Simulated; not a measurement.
# K4Sn4Sb4, a composed functional: a self-consistent calculation at fixed positions

Program: an electronic-structure code (development build), plane waves with its own PAW datasets. The cell is a slab in vacuum. It was generated, and needn't be a real material.

## Input

Lengths are in Å, energies in eV and positions fractional. Keys for the starting density, mixing and convergence are left out.

```yaml
crystal:
  lattice:
    - [13.418536, 0.0, 0.0]
    - [-0.007656, -4.323256, 0.0]
    - [0.0, 0.0, 15.688995]
  atoms:
    - { symbol: K, position: [0.693897, 0.578667, 0.121393] }
    - { symbol: K, position: [0.703887, 0.084177, 0.36428] }
    - { symbol: K, position: [0.210438, 0.093886, 0.206173] }
    - { symbol: K, position: [0.212646, 0.623654, 0.441819] }
    - { symbol: Sn, position: [0.000995, 0.100063, 0.033595] }
    - { symbol: Sn, position: [0.005572, 0.583794, 0.284659] }
    - { symbol: Sn, position: [0.502462, 0.063109, 0.036541] }
    - { symbol: Sn, position: [0.488992, 0.60216, 0.281641] }
    - { symbol: Sb, position: [0.386346, 0.60027, 0.122634] }
    - { symbol: Sb, position: [0.402272, 0.096657, 0.365486] }
    - { symbol: Sb, position: [0.896011, 0.091115, 0.199233] }
    - { symbol: Sb, position: [0.896527, 0.610342, 0.437107] }
kpoints:
  mp_grid: { grid: [2, 4, 1], shift: [0.5, 0.0, 0.0] }
magnetization:
  spin_polarized: false
scf:
  occupations: { method: fermi_dirac }
  lower_state_search: "off"
hamiltonian:
  pseudopotentials: { kind: paw }
  xc: { exchange: rpw86, correlation: none }
basis:
  ecutwfc: 420
```

## Result

- Free energy: -55984.4186 eV per cell, -4665.3682 eV per atom (its zero depends on the PAW datasets)
- Energy extrapolated to zero smearing: -55984.2721 eV per cell
- Valence electrons: 152
- k-points at the start of the run: 4
- Spin: not polarised

Electrons near each atom are the smooth valence density's integral over a sphere (radii in Å: K 1.40, Sn 1.40, Sb 1.40). The spheres may overlap, only waves up to 11 Å⁻¹ are summed, and the values aren't ionic charges.

| Atom | Electrons |
|---|---|
| K 1 | 7.81 |
| K 2 | 7.81 |
| K 3 | 7.83 |
| K 4 | 7.80 |
| Sn 5 | 12.00 |
| Sn 6 | 12.24 |
| Sn 7 | 12.11 |
| Sn 8 | 12.29 |
| Sb 9 | 13.11 |
| Sb 10 | 13.16 |
| Sb 11 | 13.11 |
| Sb 12 | 12.98 |

Long-wave Fourier components of the smooth valence density, as its integral over the cell times exp(-iG·r), in electrons:

| h k l | d, Å | Re | Im |
|---|---|---|---|
| 0 0 1 | 15.689 | 7.64 | -97.4 |
| 1 0 0 | 13.418 | -1.02 | -1.89 |
| 1 0 1 | 10.197 | -10.6 | 2.04 |
| 1 0 -1 | 10.197 | -7.12 | -2.98 |
| 0 0 2 | 7.845 | -4.48 | 2.21 |
| 1 0 2 | 6.772 | -0.13 | 3.20 |
| 1 0 -2 | 6.772 | 0.52 | -0.71 |
| 2 0 0 | 6.709 | 36.7 | 35.5 |
| 2 0 1 | 6.169 | 43.4 | -26.3 |
| 2 0 -1 | 6.169 | -5.48 | 14.3 |
| 0 0 3 | 5.230 | 11.2 | -26.5 |
| 2 0 2 | 5.099 | -1.03 | -1.63 |
| 2 0 -2 | 5.099 | 1.90 | -3.15 |
| 1 0 3 | 4.873 | -13.8 | 11.1 |

This state isn't known to be the ground state.
